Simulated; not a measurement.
# Ag, r2SCAN: a self-consistent calculation at fixed positions

Program: an electronic-structure code (development build), plane waves with its own PAW datasets. The system is an isolated atom, molecule or cluster in a periodic box.

## Input

Lengths are in Å, energies in eV and positions fractional. Keys for the starting density, mixing and convergence are left out.

```yaml
crystal:
  lattice:
    - [8.822766, 0.0, 0.0]
    - [0.0, 11.243961, 0.0]
    - [0.0, 0.0, 8.422312]
  atoms:
    - { symbol: Ag, position: [0.739024, 0.596842, 0.861948] }
kpoints:
  mp_grid: { grid: [1, 1, 1], shift: [0.0, 0.0, 0.0] }
magnetization:
  spin_polarized: false
scf:
  occupations: { method: fermi_dirac, width: 0.0496 }
  lower_state_search: "off"
hamiltonian:
  pseudopotentials: { kind: paw }
  xc: r2scan
basis:
  ecutwfc: 500
```

## Result

- Free energy: -7600.7908 eV per cell, -7600.7908 eV per atom (its zero depends on the PAW datasets)
- Energy extrapolated to zero smearing: -7600.7565 eV per cell
- Valence electrons: 19
- k-points at the start of the run: 1
- Spin: not polarised

Electrons near each atom are the smooth valence density's integral over a sphere (radii in Å: Ag 1.40). The spheres may overlap, only waves up to 11 Å⁻¹ are summed, and the values aren't ionic charges.

| Atom | Electrons |
|---|---|
| Ag 1 | 17.81 |

Long-wave Fourier components of the smooth valence density, as its integral over the cell times exp(-iG·r), in electrons:

| h k l | d, Å | Re | Im |
|---|---|---|---|
| 0 1 0 | 11.244 | -15.1 | 10.5 |
| 1 0 0 | 8.823 | -1.24 | 18.0 |
| 0 0 1 | 8.422 | 11.6 | 13.6 |
| 1 1 0 | 6.941 | -8.95 | -14.9 |
| 1 -1 0 | 6.941 | 10.9 | -13.6 |
| 0 1 1 | 6.741 | -16.8 | -4.44 |
| 0 1 -1 | 6.741 | -1.64 | 17.2 |
| 1 0 1 | 6.092 | -13.7 | 10.1 |
| 1 0 -1 | 6.092 | 12.2 | 11.9 |
| 0 2 0 | 5.622 | 5.79 | -15.7 |
| 1 1 1 | 5.356 | 5.31 | -15.6 |
| 1 1 -1 | 5.356 | -16.3 | -2.69 |
| 1 -1 1 | 5.356 | 16.5 | -0.43 |
| 1 -1 -1 | 5.356 | -3.11 | -16.2 |

This state isn't known to be the ground state.
